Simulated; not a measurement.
# Ta2Al2O8Ni, r2SCAN: a self-consistent calculation at fixed positions

Program: an electronic-structure code (development build), plane waves with its own PAW datasets. The cell is a crystal's, with a point defect. It was generated, and needn't be a real material.

## Input

Lengths are in Å, energies in eV and positions fractional. Keys for the starting density, mixing and convergence are left out.

```yaml
crystal:
  lattice:
    - [-0.007421, 3.873107, -0.005339]
    - [6.221074, -1.948478, -0.006226]
    - [2.022539, 0.004823, -6.306974]
  atoms:
    - { symbol: Ta, position: [0.137089, 0.226359, 0.772858] }
    - { symbol: Ta, position: [0.923291, 0.81422, 0.243306] }
    - { symbol: Al, position: [0.196811, 0.40438, 0.170075] }
    - { symbol: Al, position: [0.809104, 0.605225, 0.823326] }
    - { symbol: O, position: [0.142201, 0.297352, 0.452136] }
    - { symbol: O, position: [0.868607, 0.764474, 0.530948] }
    - { symbol: O, position: [0.237992, 0.532196, 0.85625] }
    - { symbol: O, position: [0.692141, 0.486938, 0.153589] }
    - { symbol: O, position: [0.110834, 0.118171, 0.130181] }
    - { symbol: O, position: [0.924432, 0.882611, 0.844891] }
    - { symbol: O, position: [0.646914, 0.32121, 0.774104] }
    - { symbol: O, position: [0.38559, 0.700011, 0.194951] }
    - { symbol: Ni, position: [0.518908, 0.936793, 0.532768] }
kpoints:
  mp_grid: { grid: [5, 3, 3], shift: [0.0, 0.5, 0.0] }
magnetization:
  spin_polarized: false
scf:
  occupations: { method: fermi_dirac }
  lower_state_search: "off"
hamiltonian:
  pseudopotentials: { kind: paw }
  xc: r2scan
basis:
  ecutwfc: 500
```

## Result

- Free energy: -31374.2774 eV per cell, -2413.4060 eV per atom (its zero depends on the PAW datasets)
- Energy extrapolated to zero smearing: -31374.2316 eV per cell
- Valence electrons: 98
- k-points at the start of the run: 23
- Spin: not polarised

Electrons near each atom are the smooth valence density's integral over a sphere (radii in Å: Ta 1.40, Al 1.40, O 0.95, Ni 1.38). The spheres may overlap, only waves up to 11 Å⁻¹ are summed, and the values aren't ionic charges.

| Atom | Electrons |
|---|---|
| Ta 1 | 11.41 |
| Ta 2 | 11.80 |
| Al 3 | 3.83 |
| Al 4 | 3.75 |
| O 5 | 5.73 |
| O 6 | 5.86 |
| O 7 | 5.86 |
| O 8 | 5.80 |
| O 9 | 5.91 |
| O 10 | 5.78 |
| O 11 | 5.89 |
| O 12 | 5.79 |
| Ni 13 | 17.28 |

Long-wave Fourier components of the smooth valence density, as its integral over the cell times exp(-iG·r), in electrons:

| h k l | d, Å | Re | Im |
|---|---|---|---|
| 0 0 1 | 6.304 | -7.06 | 3.25 |
| 0 1 0 | 5.918 | 9.75 | 6.96 |
| 0 1 1 | 5.180 | -0.99 | -5.11 |
| 0 1 -1 | 3.775 | -28.2 | -7.11 |
| 1 -1 0 | 3.686 | 12.5 | 6.76 |
| 1 0 0 | 3.676 | 4.31 | -1.31 |
| 1 0 1 | 3.320 | 13.6 | -5.61 |
| 1 -1 -1 | 3.319 | 16.7 | -2.73 |
| 0 1 2 | 3.222 | 17.3 | -0.66 |
| 0 0 2 | 3.152 | -5.56 | -4.98 |
| 0 2 1 | 3.064 | -3.42 | -13.8 |
| 1 -1 1 | 3.060 | 7.00 | -10.9 |
| 1 0 -1 | 3.048 | 9.01 | -2.20 |
| 0 2 0 | 2.959 | -5.81 | 15.7 |

This state isn't known to be the ground state.
